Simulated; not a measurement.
# K4Cu4O8, PBE +U: a self-consistent calculation at fixed positions

Program: an electronic-structure code (development build), plane waves with its own PAW datasets. The cell matches entry 1527505 of the Crystallography Open Database, at 1.035 times its volume per atom.

## Input

Lengths are in Å, energies in eV and positions fractional. Keys for the starting density, mixing and convergence are left out.

```yaml
crystal:
  lattice:
    - [2.21034711, 5.943153, 0.0]
    - [2.21034711, -5.943153, 0.0]
    - [0.0, 0.0, -10.96574953]
  atoms:
    - { symbol: K, position: [0.3, 0.7, 0.375] }
    - { symbol: K, position: [0.3, 0.7, 0.875] }
    - { symbol: K, position: [0.7, 0.3, 0.125] }
    - { symbol: K, position: [0.7, 0.3, 0.625] }
    - { symbol: Cu, position: [0.0, 0.0, 0.375] }
    - { symbol: Cu, position: [0.0, 0.0, 0.875] }
    - { symbol: Cu, position: [0.0, 0.0, 0.125] }
    - { symbol: Cu, position: [0.0, 0.0, 0.625] }
    - { symbol: O, position: [0.106, 0.894, 0.0] }
    - { symbol: O, position: [0.106, 0.894, 0.5] }
    - { symbol: O, position: [0.894, 0.106, 0.25] }
    - { symbol: O, position: [0.894, 0.106, 0.75] }
    - { symbol: O, position: [0.894, 0.106, 0.0] }
    - { symbol: O, position: [0.894, 0.106, 0.5] }
    - { symbol: O, position: [0.106, 0.894, 0.25] }
    - { symbol: O, position: [0.106, 0.894, 0.75] }
kpoints:
  mp_grid: { grid: [4, 4, 2], shift: [0.5, 0.5, 0.0] }
magnetization:
  spin_polarized: false
scf:
  occupations: { method: cold, width: 0.0961 }
hamiltonian:
  pseudopotentials: { kind: paw }
  xc: pbe
  hubbard:
    projectors: all-electron-ortho-atomic
    sites: [{ species: Cu, l: d, u_eff: 4.18 }]
basis:
  ecutwfc: 420
```

## Result

- Free energy: -37183.3490 eV per cell, -2323.9593 eV per atom (its zero depends on the PAW datasets)
- Energy extrapolated to zero smearing: -37183.3490 eV per cell
- Valence electrons: 160
- k-points at the start of the run: 12
- Spin: not polarised

Electrons near each atom are the smooth valence density's integral over a sphere (radii in Å: K 1.40, Cu 1.40, O 0.95). The spheres may overlap, only waves up to 11 Å⁻¹ are summed, and the values aren't ionic charges.

| Atom | Electrons |
|---|---|
| K 1 | 7.87 |
| K 2 | 7.87 |
| K 3 | 7.87 |
| K 4 | 7.87 |
| Cu 5 | 19.65 |
| Cu 6 | 19.65 |
| Cu 7 | 19.65 |
| Cu 8 | 19.65 |
| O 9 | 5.59 |
| O 10 | 5.59 |
| O 11 | 5.59 |
| O 12 | 5.59 |
| O 13 | 5.59 |
| O 14 | 5.59 |
| O 15 | 5.59 |
| O 16 | 5.59 |

Eigenvalues of the Hubbard occupation matrices (for one spin):

- Cu 5 3d: 0.66 0.98 1.00 1.00 1.00
- Cu 6 3d: 0.66 0.98 1.00 1.00 1.00
- Cu 7 3d: 0.66 0.98 1.00 1.00 1.00
- Cu 8 3d: 0.66 0.98 1.00 1.00 1.00

Long-wave Fourier components of the smooth valence density, as its integral over the cell times exp(-iG·r), in electrons:

| h k l | d, Å | Re | Im |
|---|---|---|---|
| 1 -1 0 | 5.943 | 56.4 | 0.00 |
| 0 1 0 | 4.143 | 89.6 | 0.00 |
| 1 0 0 | 4.143 | 89.6 | 0.00 |
| 1 -1 2 | 4.030 | -14.8 | 0.00 |
| 1 -1 -2 | 4.030 | 14.8 | 0.00 |
| 0 1 2 | 3.306 | -21.0 | 0.00 |
| 0 1 -2 | 3.306 | 21.0 | 0.00 |
| 1 0 2 | 3.306 | 21.0 | 0.00 |
| 1 0 -2 | 3.306 | -21.0 | 0.00 |
| 2 -2 0 | 2.972 | 31.4 | 0.00 |
| 1 -2 0 | 2.950 | 58.5 | 0.00 |
| 2 -1 0 | 2.950 | 58.5 | 0.00 |
| 0 0 4 | 2.741 | -39.9 | 0.00 |
| 2 -2 2 | 2.612 | 16.8 | 0.00 |

This state isn't known to be the ground state.
